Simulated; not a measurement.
# H2Y2C, Hartree-Fock: a self-consistent calculation at fixed positions

Program: an electronic-structure code (development build), plane waves with its own PAW datasets. The cell is strained, with displaced atoms. It was generated, and needn't be a real material.

## Input

Lengths are in Å, energies in eV and positions fractional. Keys for the starting density, mixing and convergence are left out.

```yaml
crystal:
  lattice:
    - [1.886162, 3.229476, -0.028024]
    - [-1.726414, 3.137246, -0.062271]
    - [0.056185, -0.085527, 5.897326]
  atoms:
    - { symbol: H, position: [0.270036, 0.374477, 0.667588] }
    - { symbol: H, position: [0.733489, 0.592934, 0.37286] }
    - { symbol: "Y", position: [0.228053, 0.360318, 0.271695] }
    - { symbol: "Y", position: [0.597221, 0.756311, 0.766598] }
    - { symbol: C, position: [0.939704, 0.041705, 0.99452] }
kpoints:
  mp_grid: { grid: [4, 4, 2], shift: [0, 0, 0] }
magnetization:
  spin_polarized: false
scf:
  occupations: { method: fermi_dirac, width: 0.0245 }
hamiltonian:
  pseudopotentials: { kind: paw }
  xc: hf
basis:
  ecutwfc: 420
```

## Result

The hybrid ran on the mesh above. Its free energy and density were then corrected to a 6×6×3 mesh, by adding the change that a PBE run showed between the two meshes.

- Free energy: -7886.5249 eV per cell, -1577.3050 eV per atom (its zero depends on the PAW datasets)
- Valence electrons: 28
- k-points at the start of the run: 20
- Spin: not polarised

Electrons near each atom are the smooth valence density's integral over a sphere (radii in Å: H 0.66, Y 1.40, C 1.06). The spheres may overlap, only waves up to 11 Å⁻¹ are summed, and the values aren't ionic charges.

| Atom | Electrons |
|---|---|
| H 1 | 0.76 |
| H 2 | 0.82 |
| Y 3 | 8.89 |
| Y 4 | 8.89 |
| C 5 | 3.70 |

Long-wave Fourier components of the smooth valence density, as its integral over the cell times exp(-iG·r), in electrons:

| h k l | d, Å | Re | Im |
|---|---|---|---|
| 0 0 1 | 5.895 | 2.61 | 0.34 |
| 1 0 0 | 3.209 | -1.51 | -1.29 |
| 1 1 0 | 3.179 | -6.33 | -1.27 |
| 0 1 0 | 3.072 | -2.05 | 0.43 |
| 0 0 2 | 2.947 | -7.91 | 2.65 |
| 1 1 -1 | 2.833 | -2.15 | -1.37 |
| 1 0 1 | 2.822 | -4.45 | -2.90 |
| 1 0 -1 | 2.815 | 8.17 | 6.16 |
| 1 1 1 | 2.764 | 8.33 | 0.76 |
| 0 1 -1 | 2.760 | 11.0 | -2.86 |
| 0 1 1 | 2.690 | -3.90 | 3.52 |
| 1 1 -2 | 2.194 | 5.24 | 1.89 |
| 1 0 2 | 2.174 | 2.81 | 1.79 |
| 1 0 -2 | 2.168 | 4.16 | 2.33 |

This state isn't known to be the ground state.
